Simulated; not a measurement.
# S2Nb, LDA with spin-orbit coupling: a self-consistent calculation at fixed positions

Program: an electronic-structure code (development build), plane waves with its own PAW datasets. The cell matches entry 1533481 of the Crystallography Open Database, at 0.961 times its volume per atom.

## Input

Lengths are in Å, energies in eV and positions fractional. Keys for the starting density, mixing and convergence are left out.

```yaml
crystal:
  lattice:
    - [1.64770454, 2.88928124, 0.0]
    - [1.64770454, -2.88928124, 0.0]
    - [0.0, 0.0, -14.74100925]
  atoms:
    - { symbol: S, position: [0.267, 0.733, 0.3952] }
    - { symbol: S, position: [0.267, 0.733, 0.6048] }
    - { symbol: Nb, position: [0.932, 0.068, 0.5], spin: 1, spin_axis: [0.05139, -0.8996, -0.43368] }
kpoints:
  mp_grid: { grid: [6, 6, 2], shift: [0.0, 0.0, 0.5] }
magnetization:
  noncollinear: true
  spin_orbit: true
scf:
  occupations: { method: fermi_dirac }
hamiltonian:
  pseudopotentials: { kind: paw_fr }
  xc: lda
basis:
  ecutwfc: 420
```

## Result

- Free energy: -6185.8707 eV per cell, -2061.9569 eV per atom (its zero depends on the PAW datasets)
- Energy extrapolated to zero smearing: -6185.8302 eV per cell
- Valence electrons: 25
- k-points at the start of the run: 72
- Spin: spinor wavefunctions, with every site's spin moment under 0.01 μB

Electrons near each atom are the smooth valence density's integral over a sphere (radii in Å: S 1.32, Nb 1.40). The spheres may overlap, only waves up to 11 Å⁻¹ are summed, and the values aren't ionic charges.

| Atom | Electrons |
|---|---|
| S 1 | 5.42 |
| S 2 | 5.42 |
| Nb 3 | 11.55 |

Long-wave Fourier components of the smooth valence density, as the integral over the cell of the density times exp(-iG·r), in electrons:

| h k l | d, Å | Re | Im |
|---|---|---|---|
| 0 0 1 | 14.741 | -21.7 | 0.00 |
| 0 0 2 | 7.370 | 14.0 | 0.00 |
| 0 0 3 | 4.914 | -6.42 | 0.00 |
| 0 0 4 | 3.685 | 2.21 | 0.00 |
| 0 0 5 | 2.948 | -1.60 | 0.00 |
| 1 -1 0 | 2.889 | -0.55 | 5.94 |
| 0 1 0 | 2.863 | 5.32 | 2.15 |
| 1 0 0 | 2.863 | 5.32 | -2.15 |
| 1 -1 1 | 2.835 | -0.47 | -5.58 |
| 1 -1 -1 | 2.835 | -0.47 | -5.58 |
| 0 1 1 | 2.810 | -5.31 | -1.09 |
| 0 1 -1 | 2.810 | -5.31 | -1.09 |
| 1 0 1 | 2.810 | -5.31 | 1.09 |
| 1 0 -1 | 2.810 | -5.31 | 1.09 |

This state isn't known to be the ground state.
